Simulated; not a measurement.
# Sn8Au2, r2SCAN: a self-consistent calculation at fixed positions

Program: an electronic-structure code (development build), plane waves with its own PAW datasets. The cell is strained, with displaced atoms. It was generated, and needn't be a real material.

## Input

Lengths are in Å, energies in eV and positions fractional. Keys for the starting density, mixing and convergence are left out.

```yaml
crystal:
  lattice:
    - [-6.521282, -0.309332, -0.124712]
    - [-0.309512, -6.428924, 0.05228]
    - [0.266845, 3.167501, 5.843161]
  atoms:
    - { symbol: Sn, position: [0.820832, 0.809291, 0.328288] }
    - { symbol: Sn, position: [0.157431, 0.448566, 0.17455] }
    - { symbol: Sn, position: [0.638315, 0.271747, 0.281054] }
    - { symbol: Sn, position: [0.320931, 0.983862, 0.234619] }
    - { symbol: Au, position: [0.999303, 0.045773, 0.021688] }
    - { symbol: Au, position: [0.526766, 0.570021, 0.98725] }
    - { symbol: Sn, position: [0.621686, 0.683907, 0.68115] }
    - { symbol: Sn, position: [0.288894, 0.093314, 0.755271] }
    - { symbol: Sn, position: [0.83794, 0.249073, 0.697577] }
    - { symbol: Sn, position: [0.099595, 0.519384, 0.753219] }
kpoints:
  mp_grid: { grid: [3, 3, 3], shift: [0.5, 0.0, 0.0] }
magnetization:
  spin_polarized: false
scf:
  occupations: { method: fermi_dirac, width: 0.1461 }
  lower_state_search: "off"
hamiltonian:
  pseudopotentials: { kind: paw }
  xc: r2scan
basis:
  ecutwfc: 500
```

## Result

- Free energy: -74632.1835 eV per cell, -7463.2184 eV per atom (its zero depends on the PAW datasets)
- Energy extrapolated to zero smearing: -74632.0250 eV per cell
- Valence electrons: 150
- k-points at the start of the run: 14
- Spin: not polarised

Electrons near each atom are the smooth valence density's integral over a sphere (radii in Å: Sn 1.40, Au 1.40). The spheres may overlap, only waves up to 11 Å⁻¹ are summed, and the values aren't ionic charges.

| Atom | Electrons |
|---|---|
| Sn 1 | 12.24 |
| Sn 2 | 12.34 |
| Sn 3 | 12.30 |
| Sn 4 | 12.34 |
| Au 5 | 18.01 |
| Au 6 | 17.99 |
| Sn 7 | 12.29 |
| Sn 8 | 12.26 |
| Sn 9 | 12.51 |
| Sn 10 | 12.40 |

Long-wave Fourier components of the smooth valence density, as the integral over the cell of the density times exp(-iG·r), in electrons:

| h k l | d, Å | Re | Im |
|---|---|---|---|
| 1 0 0 | 6.495 | 3.58 | 1.92 |
| 0 0 1 | 5.865 | 23.4 | 0.34 |
| 0 1 0 | 5.668 | -2.45 | -6.93 |
| 0 1 -1 | 5.578 | -4.08 | 10.3 |
| 1 1 -1 | 4.463 | -0.17 | -6.92 |
| 1 0 -1 | 4.441 | 2.94 | -18.0 |
| 1 1 0 | 4.417 | 6.51 | -18.2 |
| 1 0 1 | 4.270 | 3.00 | -11.4 |
| 1 -1 0 | 4.138 | 18.7 | 5.58 |
| 1 -1 1 | 4.033 | 9.60 | 9.21 |
| 0 1 1 | 3.366 | -1.16 | -12.5 |
| 0 1 -2 | 3.310 | 6.10 | 6.74 |
| 2 0 0 | 3.248 | 0.05 | -12.2 |
| 0 2 -1 | 3.203 | 2.80 | -11.2 |

This state isn't known to be the ground state.
